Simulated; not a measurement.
# Mn2O2, a composed functional: a self-consistent calculation at fixed positions

Program: an electronic-structure code (development build), plane waves with its own PAW datasets. The cell is a known structure type with other elements put in, at an estimated volume. It was generated, and needn't be a real material.

## Input

Lengths are in Å, energies in eV and positions fractional. Keys for the starting density, mixing and convergence are left out.

```yaml
crystal:
  lattice:
    - [0.0, 4.402332, 4.402332]
    - [2.201166, 0.0, 2.201166]
    - [2.201166, 2.201166, 0.0]
  atoms:
    - { symbol: Mn, position: [0.0, 0.0, 0.0], spin: 4.5 }
    - { symbol: Mn, position: [0.5, 0.0, 0.0], spin: 4.5 }
    - { symbol: O, position: [0.25, 0.5, 0.5] }
    - { symbol: O, position: [0.75, 0.5, 0.5] }
kpoints:
  mp_grid: { grid: [4, 7, 7], shift: [0.0, 0.0, 0.0] }
magnetization:
  spin_polarized: true
scf:
  occupations: { method: fermi_dirac }
hamiltonian:
  pseudopotentials: { kind: paw }
  xc: { exchange: { rpbe: 0.34, slater: 0.66 }, correlation: lda }
basis:
  ecutwfc: 420
```

## Result

- Free energy: -8867.7182 eV per cell, -2216.9296 eV per atom (its zero depends on the PAW datasets)
- Energy extrapolated to zero smearing: -8867.7172 eV per cell
- Valence electrons: 42
- k-points at the start of the run: 99 (the crystal's symmetry wasn't imposed)
- Spin: collinear
- Total spin moment of the cell: about 0.0 μB

Electrons near each atom are the smooth valence density's integral over a sphere (radii in Å: Mn 1.40, O 0.95). The spheres may overlap, only waves up to 11 Å⁻¹ are summed, and the values aren't ionic charges. The spin moments are the program's own, from other spheres that don't overlap.

| Atom | Electrons | Spin moment, μB |
|---|---|---|
| Mn 1 | 14.30 | 4.00 |
| Mn 2 | 14.30 | -4.00 |
| O 3 | 5.67 | 0.00 |
| O 4 | 5.67 | 0.00 |

Long-wave Fourier components of the smooth valence density, as its integral over the cell times exp(-iG·r), in electrons:

| h k l | d, Å | Re | Im |
|---|---|---|---|
| 0 0 1 | 2.542 | 10.7 | 0.00 |
| 0 1 0 | 2.542 | 10.7 | 0.00 |
| 2 0 0 | 2.542 | 10.7 | 0.00 |
| 2 1 1 | 2.542 | 10.7 | 0.00 |
| 0 1 1 | 2.201 | 23.5 | 0.00 |
| 2 0 1 | 2.201 | 23.5 | 0.00 |
| 2 1 0 | 2.201 | 23.5 | 0.00 |
| 0 1 -1 | 1.556 | 15.0 | 0.00 |
| 2 0 -1 | 1.556 | 15.1 | 0.00 |
| 2 1 2 | 1.556 | 15.0 | 0.00 |
| 2 2 1 | 1.556 | 15.0 | 0.00 |
| 2 -1 0 | 1.556 | 15.1 | 0.00 |
| 4 1 1 | 1.556 | 15.1 | 0.00 |
| 2 1 -1 | 1.327 | 5.99 | 0.00 |

This state isn't known to be the ground state.
